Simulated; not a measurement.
# BaMg2Li2Si2H, r2SCANh: a self-consistent calculation at fixed positions

Program: an electronic-structure code (development build), plane waves with its own PAW datasets. The cell is a crystal's, with a point defect. It was generated, and needn't be a real material.

## Input

Lengths are in Å, energies in eV and positions fractional. Keys for the starting density, mixing and convergence are left out.

```yaml
crystal:
  lattice:
    - [2.394729, 4.084162, -0.070952]
    - [-2.304663, 4.032163, -0.055325]
    - [-2.364327, 1.188422, 8.918384]
  atoms:
    - { symbol: Ba, position: [0.015504, 0.989191, 0.99961] }
    - { symbol: Mg, position: [0.874838, 0.254252, 0.589087] }
    - { symbol: Mg, position: [0.126468, 0.73499, 0.411542] }
    - { symbol: Li, position: [0.419289, 0.155056, 0.282938] }
    - { symbol: Li, position: [0.568032, 0.871949, 0.70578] }
    - { symbol: Si, position: [0.7517, 0.489209, 0.274859] }
    - { symbol: Si, position: [0.24717, 0.524213, 0.727707] }
    - { symbol: H, position: [0.727277, 0.961311, 0.503636] }
kpoints:
  mp_grid: { grid: [3, 3, 1], shift: [0, 0, 0] }
magnetization:
  spin_polarized: false
scf:
  occupations: { method: fermi_dirac }
hamiltonian:
  pseudopotentials: { kind: paw }
  xc: r2scanh
basis:
  ecutwfc: 500
```

## Result

The hybrid ran on the mesh above. Its free energy and density were then corrected to a 5×5×2 mesh, by adding the change that an r2SCAN run showed between the two meshes.

- Free energy: -11522.8417 eV per cell, -1440.3552 eV per atom (its zero depends on the PAW datasets)
- Valence electrons: 45
- k-points at the start of the run: 5
- Spin: not polarised

Electrons near each atom are the smooth valence density's integral over a sphere (radii in Å: Ba 1.40, Mg 1.40, Li 1.40, Si 1.40, H 0.66). The spheres may overlap, only waves up to 11 Å⁻¹ are summed, and the values aren't ionic charges.

| Atom | Electrons |
|---|---|
| Ba 1 | 7.34 |
| Mg 2 | 8.87 |
| Mg 3 | 8.89 |
| Li 4 | 2.71 |
| Li 5 | 2.73 |
| Si 6 | 3.11 |
| Si 7 | 3.10 |
| H 8 | 0.62 |

Long-wave Fourier components of the smooth valence density, as its integral over the cell times exp(-iG·r), in electrons:

| h k l | d, Å | Re | Im |
|---|---|---|---|
| 0 0 1 | 8.928 | -10.8 | 0.03 |
| 0 0 2 | 4.464 | 5.20 | -0.24 |
| 1 0 0 | 4.045 | 12.5 | 0.14 |
| 1 1 0 | 4.029 | 12.0 | 1.10 |
| 0 1 1 | 3.977 | 9.72 | 0.68 |
| 1 0 -1 | 3.948 | 0.45 | -1.37 |
| 0 1 0 | 3.868 | 3.65 | 0.45 |
| 1 1 1 | 3.849 | 1.30 | -0.85 |
| 1 1 -1 | 3.518 | -7.25 | -1.39 |
| 1 0 1 | 3.467 | -7.89 | -1.19 |
| 0 1 2 | 3.436 | -6.49 | -0.14 |
| 1 0 -2 | 3.292 | 1.94 | 0.29 |
| 0 1 -1 | 3.235 | -0.93 | -0.50 |
| 1 1 2 | 3.187 | 0.88 | 0.50 |

This state isn't known to be the ground state.
